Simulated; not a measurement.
# TeO2Dy2, r2SCAN +U: a self-consistent calculation at fixed positions

Program: an electronic-structure code (development build), plane waves with its own PAW datasets. The cell is strained, with displaced atoms. It was generated, and needn't be a real material.

## Input

Lengths are in Å, energies in eV and positions fractional. Keys for the starting density, mixing and convergence are left out.

```yaml
crystal:
  lattice:
    - [0.016639, 3.915492, -0.04065]
    - [3.905739, 0.016639, -0.017962]
    - [1.98958, 2.030319, -6.00745]
  atoms:
    - { symbol: Te, position: [0.990373, 0.017051, 0.994352] }
    - { symbol: O, position: [0.218854, 0.750206, 0.506816] }
    - { symbol: O, position: [0.736087, 0.23797, 0.506088] }
    - { symbol: Dy, position: [0.328184, 0.326087, 0.336922] }
    - { symbol: Dy, position: [0.641981, 0.645763, 0.696714] }
kpoints:
  mp_grid: { grid: [5, 5, 3], shift: [0.0, 0.5, 0.0] }
magnetization:
  spin_polarized: false
scf:
  occupations: { method: fermi_dirac }
hamiltonian:
  pseudopotentials: { kind: paw }
  xc: r2scan
  hubbard:
    projectors: all-electron-ortho-atomic
    sites: [{ species: Dy, l: f, u_eff: 6.85 }]
basis:
  ecutwfc: 500
```

## Result

- Free energy: -29363.8952 eV per cell, -5872.7790 eV per atom (its zero depends on the PAW datasets)
- Energy extrapolated to zero smearing: -29363.7823 eV per cell
- Valence electrons: 68
- k-points at the start of the run: 38
- Spin: not polarised

Electrons near each atom are the smooth valence density's integral over a sphere (radii in Å: Te 1.40, O 0.95, Dy 1.40). The spheres may overlap, only waves up to 11 Å⁻¹ are summed, and the values aren't ionic charges.

| Atom | Electrons |
|---|---|
| Te 1 | 14.24 |
| O 2 | 5.81 |
| O 3 | 5.80 |
| Dy 4 | 17.99 |
| Dy 5 | 17.94 |

Eigenvalues of the Hubbard occupation matrices (for one spin):

- Dy 4 4f: 0.01 0.01 0.59 1.00 1.00 1.00 1.00
- Dy 5 4f: 0.01 0.01 0.62 1.00 1.00 1.00 1.00

Long-wave Fourier components of the smooth valence density, as its integral over the cell times exp(-iG·r), in electrons:

| h k l | d, Å | Re | Im |
|---|---|---|---|
| 0 0 1 | 5.977 | -12.3 | 2.52 |
| 1 0 1 | 3.744 | -4.26 | 1.18 |
| 0 1 1 | 3.723 | -4.62 | -0.56 |
| 0 1 0 | 3.702 | -3.82 | -2.53 |
| 1 0 0 | 3.697 | -4.07 | -0.71 |
| 0 0 2 | 2.989 | 2.79 | 3.31 |
| 1 0 2 | 2.822 | 33.1 | -1.62 |
| 0 1 2 | 2.802 | 32.8 | -3.27 |
| 1 1 1 | 2.776 | 23.7 | 0.52 |
| 0 1 -1 | 2.776 | 31.6 | 3.30 |
| 1 0 -1 | 2.764 | 31.2 | 4.80 |
| 1 -1 0 | 2.753 | 23.6 | 0.67 |
| 1 1 2 | 2.539 | 6.20 | 1.29 |
| 1 -1 1 | 2.509 | 5.92 | 3.08 |

This state isn't known to be the ground state.
